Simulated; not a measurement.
# Au2Lu, a composed functional: a self-consistent calculation at fixed positions

Program: an electronic-structure code (development build), plane waves with its own PAW datasets. The cell is a crystal's, with a point defect. It was generated, and needn't be a real material.

## Input

Lengths are in Å, energies in eV and positions fractional. Keys for the starting density, mixing and convergence are left out.

```yaml
crystal:
  lattice:
    - [-0.003217, 3.757627, 0.003715]
    - [3.74924, -0.003217, 0.002145]
    - [1.870392, 1.87267, -4.578079]
  atoms:
    - { symbol: Au, position: [0.347798, 0.34941, 0.344252] }
    - { symbol: Au, position: [0.679307, 0.670817, 0.645185] }
    - { symbol: Lu, position: [0.007015, 0.999434, 0.028967] }
kpoints:
  mp_grid: { grid: [5, 5, 4], shift: [0.5, 0.5, 0.0] }
magnetization:
  spin_polarized: false
scf:
  occupations: { method: fermi_dirac, width: 0.0379 }
  lower_state_search: "off"
hamiltonian:
  pseudopotentials: { kind: paw }
  xc: { exchange: r2scan, correlation: pbe }
basis:
  ecutwfc: 500
```

## Result

- Free energy: -41067.1271 eV per cell, -13689.0424 eV per atom (its zero depends on the PAW datasets)
- Energy extrapolated to zero smearing: -41067.1233 eV per cell
- Valence electrons: 63
- k-points at the start of the run: 51
- Spin: not polarised

Electrons near each atom are the smooth valence density's integral over a sphere (radii in Å: Au 1.40, Lu 1.40). The spheres may overlap, only waves up to 11 Å⁻¹ are summed, and the values aren't ionic charges.

| Atom | Electrons |
|---|---|
| Au 1 | 17.89 |
| Au 2 | 17.86 |
| Lu 3 | 22.79 |

Long-wave Fourier components of the smooth valence density, as its integral over the cell times exp(-iG·r), in electrons:

| h k l | d, Å | Re | Im |
|---|---|---|---|
| 0 0 1 | 4.581 | 2.44 | -4.37 |
| 1 0 0 | 3.479 | 5.20 | 0.33 |
| 1 0 1 | 3.474 | 7.37 | -3.62 |
| 0 1 0 | 3.471 | 4.48 | 0.97 |
| 0 1 1 | 3.469 | 8.31 | -3.00 |
| 1 -1 0 | 2.656 | 36.7 | -1.20 |
| 1 1 1 | 2.652 | 35.9 | -5.86 |
| 1 0 -1 | 2.372 | 32.4 | -0.15 |
| 0 1 -1 | 2.369 | 32.3 | 0.92 |
| 1 0 2 | 2.368 | 31.1 | -6.09 |
| 0 1 2 | 2.366 | 31.2 | -5.06 |
| 1 -1 -1 | 2.299 | 3.59 | 2.51 |
| 1 -1 1 | 2.297 | 4.23 | -3.38 |
| 1 1 0 | 2.297 | 6.37 | 0.61 |

This state isn't known to be the ground state.
